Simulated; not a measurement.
# Na2As4Pt2K4, LDA: a self-consistent calculation at fixed positions

Program: an electronic-structure code (development build), plane waves with its own PAW datasets. The cell is a known structure type with other elements put in, at an estimated volume, with no exact symmetry. It was generated, and needn't be a real material.

## Input

Lengths are in Å, energies in eV and positions fractional. Keys for the starting density, mixing and convergence are left out.

```yaml
crystal:
  lattice:
    - [-0.00222336, 0.0062062, 6.93682547]
    - [6.88007429, 0.01849934, -0.00221931]
    - [3.46203423, 7.72797867, -3.46252842]
  atoms:
    - { symbol: Na, position: [0.243294, 0.999403, 0.991785] }
    - { symbol: Na, position: [0.756607, 0.979331, 0.022751] }
    - { symbol: As, position: [0.601009, 0.614191, 0.204178] }
    - { symbol: As, position: [0.393838, 0.392083, 0.802391] }
    - { symbol: As, position: [0.909462, 0.841553, 0.786016] }
    - { symbol: As, position: [0.075256, 0.168174, 0.200925] }
    - { symbol: Pt, position: [0.753955, 0.471972, 0.000866] }
    - { symbol: Pt, position: [0.229229, 0.502191, 0.990339] }
    - { symbol: K, position: [0.83853, 0.414319, 0.641262] }
    - { symbol: K, position: [0.18984, 0.585017, 0.356932] }
    - { symbol: K, position: [0.648253, 0.066643, 0.359152] }
    - { symbol: K, position: [0.304632, 0.951244, 0.632782] }
kpoints:
  mp_grid: { grid: [3, 3, 3], shift: [0.5, 0.0, 0.0] }
magnetization:
  spin_polarized: false
scf:
  occupations: { method: cold, width: 0.041 }
  lower_state_search: "off"
hamiltonian:
  pseudopotentials: { kind: paw }
  xc: lda
basis:
  ecutwfc: 420
```

## Result

- Free energy: -52504.2906 eV per cell, -4375.3576 eV per atom (its zero depends on the PAW datasets)
- Energy extrapolated to zero smearing: -52504.2902 eV per cell
- Valence electrons: 150
- k-points at the start of the run: 14
- Spin: not polarised

Electrons near each atom are the smooth valence density's integral over a sphere (radii in Å: Na 1.40, As 1.40, Pt 1.40, K 1.40). The spheres may overlap, only waves up to 11 Å⁻¹ are summed, and the values aren't ionic charges.

| Atom | Electrons |
|---|---|
| Na 1 | 8.32 |
| Na 2 | 8.32 |
| As 3 | 13.79 |
| As 4 | 13.84 |
| As 5 | 13.81 |
| As 6 | 13.87 |
| Pt 7 | 16.67 |
| Pt 8 | 16.65 |
| K 9 | 7.82 |
| K 10 | 7.82 |
| K 11 | 7.83 |
| K 12 | 7.82 |

Long-wave Fourier components of the smooth valence density, as its integral over the cell times exp(-iG·r), in electrons:

| h k l | d, Å | Re | Im |
|---|---|---|---|
| 0 0 1 | 7.722 | 45.6 | -0.05 |
| 1 0 0 | 6.332 | 4.86 | -0.69 |
| 1 0 -1 | 6.324 | -1.66 | -2.03 |
| 0 1 1 | 6.297 | -22.9 | -3.17 |
| 0 1 0 | 6.272 | -21.0 | -2.29 |
| 1 -1 -1 | 4.886 | -2.00 | 0.24 |
| 1 1 0 | 4.883 | 5.63 | -0.23 |
| 1 0 1 | 4.138 | 6.96 | 2.77 |
| 1 1 1 | 4.137 | -23.1 | -0.43 |
| 1 -1 -2 | 4.134 | -29.9 | -0.68 |
| 0 1 2 | 4.133 | -10.4 | -6.71 |
| 1 0 -2 | 4.130 | -6.93 | 2.95 |
| 1 -1 0 | 4.124 | 21.8 | 1.57 |
| 1 1 -1 | 4.118 | 27.9 | 0.22 |

This state isn't known to be the ground state.
